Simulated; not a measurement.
# Br4Cu3PtSe4Hg4, PBE: a self-consistent calculation at fixed positions

Program: an electronic-structure code (development build), plane waves with its own PAW datasets. The cell is a crystal's, with a point defect. It was generated, and needn't be a real material.

## Input

Lengths are in Å, energies in eV and positions fractional. Keys for the starting density, mixing and convergence are left out.

```yaml
crystal:
  lattice:
    - [10.151267, 0.037494, -0.013687]
    - [0.015849, 4.301868, 0.02577]
    - [-0.012419, 0.055318, 9.202485]
  atoms:
    - { symbol: Br, position: [0.249722, 0.018522, 0.466687] }
    - { symbol: Br, position: [0.747312, 0.039938, 0.539524] }
    - { symbol: Cu, position: [0.107084, 0.007646, 0.219418] }
    - { symbol: Pt, position: [0.41417, 0.020976, 0.208349] }
    - { symbol: Cu, position: [0.601524, 0.97047, 0.803062] }
    - { symbol: Cu, position: [0.915183, 0.985185, 0.797749] }
    - { symbol: Br, position: [0.240665, 0.968436, 0.028669] }
    - { symbol: Br, position: [0.753799, 0.961427, 0.987689] }
    - { symbol: Se, position: [0.012705, 0.512235, 0.770735] }
    - { symbol: Se, position: [0.480893, 0.496835, 0.760792] }
    - { symbol: Se, position: [0.500504, 0.488147, 0.238079] }
    - { symbol: Se, position: [0.999425, 0.504268, 0.249813] }
    - { symbol: Hg, position: [0.273693, 0.459498, 0.782223] }
    - { symbol: Hg, position: [0.744554, 0.489373, 0.219069] }
    - { symbol: Hg, position: [0.007028, 0.482717, 0.502617] }
    - { symbol: Hg, position: [0.494831, 0.509704, 0.51359] }
kpoints:
  mp_grid: { grid: [2, 4, 2], shift: [0.5, 0.0, 0.0] }
magnetization:
  spin_polarized: false
scf:
  occupations: { method: fermi_dirac }
  lower_state_search: "off"
hamiltonian:
  pseudopotentials: { kind: paw }
  xc: pbe
basis:
  ecutwfc: 420
```

## Result

- Free energy: -120661.6350 eV per cell, -7541.3522 eV per atom (its zero depends on the PAW datasets)
- Energy extrapolated to zero smearing: -120661.5825 eV per cell
- Valence electrons: 247
- k-points at the start of the run: 8
- Spin: not polarised

Electrons near each atom are the smooth valence density's integral over a sphere (radii in Å: Br 1.40, Cu 1.40, Pt 1.40, Se 1.40, Hg 1.40). The spheres may overlap, only waves up to 11 Å⁻¹ are summed, and the values aren't ionic charges.

| Atom | Electrons |
|---|---|
| Br 1 | 6.06 |
| Br 2 | 6.01 |
| Cu 3 | 18.63 |
| Pt 4 | 17.18 |
| Cu 5 | 18.46 |
| Cu 6 | 18.54 |
| Br 7 | 6.27 |
| Br 8 | 6.18 |
| Se 9 | 15.17 |
| Se 10 | 15.77 |
| Se 11 | 15.46 |
| Se 12 | 15.25 |
| Hg 13 | 18.85 |
| Hg 14 | 18.59 |
| Hg 15 | 18.69 |
| Hg 16 | 18.72 |

Long-wave Fourier components of the smooth valence density, as its integral over the cell times exp(-iG·r), in electrons:

| h k l | d, Å | Re | Im |
|---|---|---|---|
| 1 0 0 | 10.151 | -2.14 | -4.10 |
| 0 0 1 | 9.202 | -6.57 | 1.83 |
| 1 0 -1 | 6.827 | 2.39 | 5.60 |
| 1 0 1 | 6.808 | -5.18 | 0.49 |
| 2 0 0 | 5.075 | 58.6 | -1.07 |
| 0 0 2 | 4.601 | -87.2 | 5.27 |
| 2 0 -1 | 4.449 | -18.0 | -4.05 |
| 2 0 1 | 4.439 | -37.0 | 4.20 |
| 0 1 0 | 4.301 | -32.8 | -3.33 |
| 1 0 -2 | 4.195 | 4.32 | -3.62 |
| 1 0 2 | 4.186 | -4.05 | 7.88 |
| 1 1 0 | 3.971 | -1.08 | 4.05 |
| 1 -1 0 | 3.950 | 11.4 | 3.13 |
| 0 1 1 | 3.915 | 31.7 | 4.37 |

This state isn't known to be the ground state.
